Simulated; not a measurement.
# Rh3YB2, r2SCAN: a self-consistent calculation at fixed positions

Program: an electronic-structure code (development build), plane waves with its own PAW datasets. The cell is a known structure type with other elements put in, at an estimated volume. It was generated, and needn't be a real material.

## Input

Lengths are in Å, energies in eV and positions fractional. Keys for the starting density, mixing and convergence are left out.

```yaml
crystal:
  lattice:
    - [2.67670228, 4.63618277, 0.0]
    - [-2.67670228, 4.63618277, 0.0]
    - [0.0, 0.0, 3.17333431]
  atoms:
    - { symbol: Rh, position: [0.5, 0.5, 0.5] }
    - { symbol: Rh, position: [0.5, 0.0, 0.5] }
    - { symbol: Rh, position: [0.0, 0.5, 0.5] }
    - { symbol: "Y", position: [0.0, 0.0, 0.0] }
    - { symbol: B, position: [0.3333, 0.3334, 0.0] }
    - { symbol: B, position: [0.6666, 0.6667, 0.0] }
kpoints:
  mp_grid: { grid: [4, 4, 6], shift: [0.0, 0.0, 0.0] }
magnetization:
  spin_polarized: false
scf:
  occupations: { method: fermi_dirac, width: 0.0229 }
  lower_state_search: "off"
hamiltonian:
  pseudopotentials: { kind: paw }
  xc: r2scan
basis:
  ecutwfc: 500
```

## Result

- Free energy: -23423.3162 eV per cell, -3903.8860 eV per atom (its zero depends on the PAW datasets)
- Energy extrapolated to zero smearing: -23423.3141 eV per cell
- Valence electrons: 68
- k-points at the start of the run: 28
- Spin: not polarised

Electrons near each atom are the smooth valence density's integral over a sphere (radii in Å: Rh 1.40, Y 1.40, B 1.15). The spheres may overlap, only waves up to 11 Å⁻¹ are summed, and the values aren't ionic charges.

| Atom | Electrons |
|---|---|
| Rh 1 | 16.70 |
| Rh 2 | 16.70 |
| Rh 3 | 16.70 |
| Y 4 | 8.89 |
| B 5 | 2.97 |
| B 6 | 2.97 |

Long-wave Fourier components of the smooth valence density, as its integral over the cell times exp(-iG·r), in electrons:

| h k l | d, Å | Re | Im |
|---|---|---|---|
| 0 1 0 | 4.636 | -8.32 | 0.00 |
| 1 0 0 | 4.636 | -8.32 | 0.00 |
| 1 1 0 | 4.636 | -8.32 | 0.00 |
| 0 0 1 | 3.173 | -25.1 | 0.00 |
| 1 -1 0 | 2.677 | -3.13 | 0.00 |
| 1 2 0 | 2.677 | -3.13 | 0.00 |
| 2 1 0 | 2.677 | -3.13 | 0.00 |
| 0 1 1 | 2.619 | 12.8 | 0.00 |
| 0 1 -1 | 2.619 | 12.8 | 0.00 |
| 1 0 1 | 2.619 | 12.8 | 0.00 |
| 1 0 -1 | 2.619 | 12.8 | 0.00 |
| 1 1 1 | 2.619 | 12.8 | 0.00 |
| 1 1 -1 | 2.619 | 12.8 | 0.00 |
| 0 2 0 | 2.318 | 27.4 | 0.00 |

This state isn't known to be the ground state.
